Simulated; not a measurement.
# In2Te4Zn, HSE06: a self-consistent calculation at fixed positions

Program: an electronic-structure code (development build), plane waves with its own PAW datasets. The cell is a crystal's, with a point defect. It was generated, and needn't be a real material.

## Input

Lengths are in Å, energies in eV and positions fractional. Keys for the starting density, mixing and convergence are left out.

```yaml
crystal:
  lattice:
    - [-0.085626, 6.05036, -0.093504]
    - [6.055336, -0.085626, 0.262602]
    - [2.722339, 3.075841, -6.018129]
  atoms:
    - { symbol: In, position: [0.505426, 0.460769, 0.009153] }
    - { symbol: Te, position: [0.731242, 0.224588, 0.539845] }
    - { symbol: Zn, position: [0.987095, 0.026715, 0.998221] }
    - { symbol: In, position: [0.378847, 0.388129, 0.742657] }
    - { symbol: Te, position: [0.628193, 0.110307, 0.270959] }
    - { symbol: Te, position: [0.854896, 0.900598, 0.759258] }
    - { symbol: Te, position: [0.156545, 0.643673, 0.228987] }
kpoints:
  mp_grid: { grid: [2, 2, 2], shift: [0, 0, 0] }
magnetization:
  spin_polarized: false
scf:
  occupations: { method: fermi_dirac }
hamiltonian:
  pseudopotentials: { kind: paw }
  xc: hse06
basis:
  ecutwfc: 420
```

## Result

The hybrid ran on the mesh above. Its free energy and density were then corrected to a 4×3×3 mesh, by adding the change that a PBE run showed between the two meshes.

- Free energy: -42455.8465 eV per cell, -6065.1209 eV per atom (its zero depends on the PAW datasets)
- Valence electrons: 102
- k-points at the start of the run: 8
- Spin: not polarised

Electrons near each atom are the smooth valence density's integral over a sphere (radii in Å: In 1.40, Te 1.40, Zn 1.40). The spheres may overlap, only waves up to 11 Å⁻¹ are summed, and the values aren't ionic charges.

| Atom | Electrons |
|---|---|
| In 1 | 11.70 |
| Te 2 | 14.43 |
| Zn 3 | 11.36 |
| In 4 | 11.70 |
| Te 5 | 14.28 |
| Te 6 | 14.34 |
| Te 7 | 14.16 |

Long-wave Fourier components of the smooth valence density, as its integral over the cell times exp(-iG·r), in electrons:

| h k l | d, Å | Re | Im |
|---|---|---|---|
| 0 0 1 | 6.084 | 8.93 | 0.46 |
| 0 1 0 | 5.602 | 6.69 | -14.6 |
| 1 0 1 | 5.478 | -3.52 | -10.7 |
| 1 0 0 | 5.353 | -3.08 | 15.6 |
| 0 1 1 | 5.232 | 0.91 | 13.1 |
| 1 -1 0 | 4.330 | 4.06 | 6.53 |
| 1 1 1 | 4.217 | 9.56 | -0.80 |
| 1 -1 1 | 3.673 | 26.5 | 37.6 |
| 1 1 0 | 3.532 | 31.5 | 43.8 |
| 0 1 -1 | 3.508 | -5.53 | 7.42 |
| 1 0 2 | 3.414 | 0.02 | 8.17 |
| 1 1 2 | 3.403 | 23.2 | -41.2 |
| 1 -1 -1 | 3.398 | 28.5 | -36.2 |
| 1 0 -1 | 3.324 | 10.1 | -12.0 |

This state isn't known to be the ground state.
